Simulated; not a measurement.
# H8Y2Ga2, a composed functional: a self-consistent calculation at fixed positions

Program: an electronic-structure code (development build), plane waves with its own PAW datasets. The cell is a known structure type with other elements put in, then strained and with its atoms displaced. It was generated, and needn't be a real material.

## Input

Lengths are in Å, energies in eV and positions fractional. Keys for the starting density, mixing and convergence are left out.

```yaml
crystal:
  lattice:
    - [3.585472, 3.245713, 0.032874]
    - [3.607076, -3.269212, 0.094808]
    - [-0.128076, 0.067575, -6.818878]
  atoms:
    - { symbol: H, position: [0.141764, 0.197915, 0.751426] }
    - { symbol: H, position: [0.821286, 0.791084, 0.237119] }
    - { symbol: H, position: [0.205524, 0.159222, 0.252551] }
    - { symbol: H, position: [0.826164, 0.842313, 0.755555] }
    - { symbol: H, position: [0.688051, 0.353966, 0.559124] }
    - { symbol: H, position: [0.321352, 0.688469, 0.058256] }
    - { symbol: H, position: [0.310891, 0.725172, 0.416103] }
    - { symbol: H, position: [0.70513, 0.295608, 0.929692] }
    - { symbol: "Y", position: [0.367797, 0.663683, 0.757067] }
    - { symbol: "Y", position: [0.67011, 0.304685, 0.244178] }
    - { symbol: Ga, position: [0.86489, 0.147608, 0.735019] }
    - { symbol: Ga, position: [0.131683, 0.854146, 0.251131] }
kpoints:
  mp_grid: { grid: [4, 4, 3], shift: [0.0, 0.5, 0.0] }
magnetization:
  spin_polarized: false
scf:
  occupations: { method: fermi_dirac }
  lower_state_search: "off"
hamiltonian:
  pseudopotentials: { kind: paw }
  xc: { exchange: { rpw86: 0.47, b88: 0.53 }, correlation: lda }
basis:
  ecutwfc: 420
```

## Result

- Free energy: -15641.5229 eV per cell, -1303.4602 eV per atom (its zero depends on the PAW datasets)
- Energy extrapolated to zero smearing: -15641.4335 eV per cell
- Valence electrons: 56
- k-points at the start of the run: 24
- Spin: not polarised

Electrons near each atom are the smooth valence density's integral over a sphere (radii in Å: H 0.66, Y 1.40, Ga 1.40). The spheres may overlap, only waves up to 11 Å⁻¹ are summed, and the values aren't ionic charges.

| Atom | Electrons |
|---|---|
| H 1 | 0.81 |
| H 2 | 0.72 |
| H 3 | 0.73 |
| H 4 | 0.73 |
| H 5 | 0.71 |
| H 6 | 0.72 |
| H 7 | 0.75 |
| H 8 | 0.73 |
| Y 9 | 8.83 |
| Y 10 | 8.87 |
| Ga 11 | 12.71 |
| Ga 12 | 12.63 |

Long-wave Fourier components of the smooth valence density, as its integral over the cell times exp(-iG·r), in electrons:

| h k l | d, Å | Re | Im |
|---|---|---|---|
| 0 0 1 | 6.815 | -0.32 | -0.15 |
| 0 1 0 | 4.842 | 6.86 | -0.59 |
| 1 0 0 | 4.813 | 5.98 | 1.39 |
| 0 1 -1 | 4.021 | -6.38 | 2.19 |
| 1 0 -1 | 3.950 | 4.83 | 0.48 |
| 1 0 1 | 3.912 | -6.76 | -1.78 |
| 0 1 1 | 3.876 | 4.93 | -0.62 |
| 1 1 0 | 3.594 | 33.5 | -0.66 |
| 0 0 2 | 3.407 | -31.9 | -1.35 |
| 1 -1 0 | 3.257 | -8.09 | 1.03 |
| 1 1 -1 | 3.228 | -3.94 | 0.28 |
| 1 1 1 | 3.132 | 2.89 | 0.55 |
| 1 -1 1 | 2.961 | -26.5 | 1.52 |
| 1 -1 -1 | 2.917 | 26.0 | -2.00 |

This state isn't known to be the ground state.
